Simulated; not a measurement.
# Sm4Zn8, PBE: a self-consistent calculation at fixed positions

Program: an electronic-structure code (development build), plane waves with its own PAW datasets. The cell is strained, with displaced atoms. It was generated, and needn't be a real material.

## Input

Lengths are in Å, energies in eV and positions fractional. Keys for the starting density, mixing and convergence are left out.

```yaml
crystal:
  lattice:
    - [-2.295564, 3.594685, 3.816055]
    - [6.732942, 3.597612, 3.72103]
    - [2.297911, 3.573367, -3.794146]
  atoms:
    - { symbol: Sm, position: [0.522113, 0.265348, 0.714394] }
    - { symbol: Sm, position: [0.039476, 0.752104, 0.739747] }
    - { symbol: Sm, position: [0.991814, 0.235472, 0.266695] }
    - { symbol: Sm, position: [0.47031, 0.73896, 0.250923] }
    - { symbol: Zn, position: [0.145962, 0.07711, 0.89343] }
    - { symbol: Zn, position: [0.617444, 0.607853, 0.875959] }
    - { symbol: Zn, position: [0.537936, 0.071957, 0.240256] }
    - { symbol: Zn, position: [0.970271, 0.599254, 0.237243] }
    - { symbol: Zn, position: [0.381941, 0.410834, 0.104193] }
    - { symbol: Zn, position: [0.840268, 0.923585, 0.102457] }
    - { symbol: Zn, position: [0.958203, 0.419407, 0.731724] }
    - { symbol: Zn, position: [0.447684, 0.925859, 0.708166] }
kpoints:
  mp_grid: { grid: [4, 3, 4], shift: [0.5, 0.0, 0.5] }
magnetization:
  spin_polarized: false
scf:
  occupations: { method: fermi_dirac }
  lower_state_search: "off"
hamiltonian:
  pseudopotentials: { kind: paw }
  xc: pbe
basis:
  ecutwfc: 420
```

## Result

- Free energy: -59516.0168 eV per cell, -4959.6681 eV per atom (its zero depends on the PAW datasets)
- Energy extrapolated to zero smearing: -59514.4630 eV per cell
- Valence electrons: 160
- k-points at the start of the run: 24
- Spin: not polarised

Electrons near each atom are the smooth valence density's integral over a sphere (radii in Å: Sm 1.40, Zn 1.40). The spheres may overlap, only waves up to 11 Å⁻¹ are summed, and the values aren't ionic charges.

| Atom | Electrons |
|---|---|
| Sm 1 | 13.73 |
| Sm 2 | 13.73 |
| Sm 3 | 13.74 |
| Sm 4 | 13.75 |
| Zn 5 | 11.42 |
| Zn 6 | 11.48 |
| Zn 7 | 11.45 |
| Zn 8 | 11.37 |
| Zn 9 | 11.33 |
| Zn 10 | 11.45 |
| Zn 11 | 11.31 |
| Zn 12 | 11.38 |

Long-wave Fourier components of the smooth valence density, as its integral over the cell times exp(-iG·r), in electrons:

| h k l | d, Å | Re | Im |
|---|---|---|---|
| 0 1 0 | 7.681 | 1.97 | 2.39 |
| 1 0 0 | 5.292 | -3.26 | 1.21 |
| 0 1 1 | 5.279 | 0.21 | 0.65 |
| 1 1 0 | 5.218 | -14.3 | -4.08 |
| 0 0 1 | 5.186 | 25.2 | 0.54 |
| 1 0 -1 | 4.441 | -5.48 | 0.43 |
| 1 -1 -1 | 3.912 | -6.15 | 5.48 |
| 0 2 0 | 3.840 | -5.29 | -2.69 |
| 0 2 1 | 3.821 | -0.20 | -3.38 |
| 1 -1 0 | 3.818 | -2.58 | -3.19 |
| 1 1 -1 | 3.781 | -0.50 | -1.41 |
| 1 2 0 | 3.736 | 1.02 | -0.38 |
| 0 1 -1 | 3.717 | 0.68 | 4.64 |
| 1 1 1 | 3.584 | 11.9 | 5.78 |

This state isn't known to be the ground state.
